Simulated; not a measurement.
# TaNaAs3, HSE06: a self-consistent calculation at fixed positions

Program: an electronic-structure code (development build), plane waves with its own PAW datasets. The cell is a known structure type with other elements put in, at an estimated volume. It was generated, and needn't be a real material.

## Input

Lengths are in Å, energies in eV and positions fractional. Keys for the starting density, mixing and convergence are left out.

```yaml
crystal:
  lattice:
    - [4.739779, 0.0, 0.0]
    - [0.0, 4.739779, 0.0]
    - [0.0, 0.0, 4.739779]
  atoms:
    - { symbol: Ta, position: [0.5, 0.5, 0.5] }
    - { symbol: Na, position: [0.0, 0.0, 0.0] }
    - { symbol: As, position: [0.5, 0.5, 0.0] }
    - { symbol: As, position: [0.0, 0.5, 0.5] }
    - { symbol: As, position: [0.5, 0.0, 0.5] }
kpoints:
  mp_grid: { grid: [2, 2, 2], shift: [0, 0, 0] }
magnetization:
  spin_polarized: false
scf:
  occupations: { method: fermi_dirac }
hamiltonian:
  pseudopotentials: { kind: paw }
  xc: hse06
basis:
  ecutwfc: 420
```

## Result

The hybrid ran on the mesh above. Its free energy and density were then corrected to a 4×4×4 mesh, by adding the change that a PBE run showed between the two meshes.

- Free energy: -25990.5946 eV per cell, -5198.1189 eV per atom (its zero depends on the PAW datasets)
- Valence electrons: 67
- k-points at the start of the run: 4
- Spin: not polarised

Electrons near each atom are the smooth valence density's integral over a sphere (radii in Å: Ta 1.40, Na 1.40, As 1.40). The spheres may overlap, only waves up to 11 Å⁻¹ are summed, and the values aren't ionic charges.

| Atom | Electrons |
|---|---|
| Ta 1 | 11.96 |
| Na 2 | 8.19 |
| As 3 | 14.25 |
| As 4 | 14.25 |
| As 5 | 14.25 |

Long-wave Fourier components of the smooth valence density, as its integral over the cell times exp(-iG·r), in electrons:

| h k l | d, Å | Re | Im |
|---|---|---|---|
| 0 0 1 | 4.740 | -14.6 | 0.00 |
| 0 1 0 | 4.740 | -14.6 | 0.00 |
| 1 0 0 | 4.740 | -14.6 | 0.00 |
| 0 1 1 | 3.352 | 3.61 | 0.00 |
| 0 1 -1 | 3.352 | 3.61 | 0.00 |
| 1 0 1 | 3.352 | 3.61 | 0.00 |
| 1 0 -1 | 3.352 | 3.61 | 0.00 |
| 1 1 0 | 3.352 | 3.61 | 0.00 |
| 1 -1 0 | 3.352 | 3.61 | 0.00 |
| 1 1 1 | 2.736 | 28.7 | 0.00 |
| 1 1 -1 | 2.736 | 28.7 | 0.00 |
| 1 -1 1 | 2.736 | 28.7 | 0.00 |
| 1 -1 -1 | 2.736 | 28.7 | 0.00 |
| 0 0 2 | 2.370 | 35.6 | 0.00 |

This state isn't known to be the ground state.
